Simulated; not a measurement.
# PbPr3, PBE: a self-consistent calculation at fixed positions

Program: an electronic-structure code (development build), plane waves with its own PAW datasets. The cell is strained, with displaced atoms. It was generated, and needn't be a real material.

## Input

Lengths are in Å, energies in eV and positions fractional. Keys for the starting density, mixing and convergence are left out.

```yaml
crystal:
  lattice:
    - [4.849774, -0.014405, 0.012153]
    - [-0.014405, 4.817927, -0.043854]
    - [0.012153, -0.043854, 4.862514]
  atoms:
    - { symbol: Pb, position: [0.98678, 0.010442, 0.968162] }
    - { symbol: Pr, position: [0.960271, 0.466194, 0.450092] }
    - { symbol: Pr, position: [0.483953, 0.005913, 0.497273] }
    - { symbol: Pr, position: [0.491424, 0.4808, 0.006756] }
kpoints:
  mp_grid: { grid: [4, 4, 4], shift: [0.0, 0.0, 0.5] }
magnetization:
  spin_polarized: false
scf:
  occupations: { method: fermi_dirac }
  lower_state_search: "off"
hamiltonian:
  pseudopotentials: { kind: paw }
  xc: pbe
basis:
  ecutwfc: 420
```

## Result

- Free energy: -32710.0291 eV per cell, -8177.5073 eV per atom (its zero depends on the PAW datasets)
- Energy extrapolated to zero smearing: -32709.5177 eV per cell
- Valence electrons: 53
- k-points at the start of the run: 32
- Spin: not polarised

Electrons near each atom are the smooth valence density's integral over a sphere (radii in Å: Pb 1.40, Pr 1.40). The spheres may overlap, only waves up to 11 Å⁻¹ are summed, and the values aren't ionic charges.

| Atom | Electrons |
|---|---|
| Pb 1 | 12.20 |
| Pr 2 | 10.59 |
| Pr 3 | 10.57 |
| Pr 4 | 10.58 |

Long-wave Fourier components of the smooth valence density, as its integral over the cell times exp(-iG·r), in electrons:

| h k l | d, Å | Re | Im |
|---|---|---|---|
| 0 0 1 | 4.862 | 1.88 | -1.25 |
| 1 0 0 | 4.850 | 1.39 | 1.77 |
| 0 1 0 | 4.817 | 1.90 | -4.10 |
| 0 1 -1 | 3.453 | 1.74 | -3.67 |
| 1 0 1 | 3.442 | 2.62 | -0.45 |
| 1 -1 0 | 3.428 | 1.93 | -0.37 |
| 1 0 -1 | 3.425 | 1.92 | -0.67 |
| 1 1 0 | 3.408 | 2.59 | -2.05 |
| 0 1 1 | 3.391 | 1.02 | 4.10 |
| 1 -1 1 | 2.823 | 21.4 | 4.35 |
| 1 1 -1 | 2.803 | 21.7 | 0.80 |
| 1 -1 -1 | 2.780 | 21.5 | -1.23 |
| 1 1 1 | 2.778 | 20.0 | 5.98 |
| 0 0 2 | 2.431 | 16.2 | 4.37 |

This state isn't known to be the ground state.
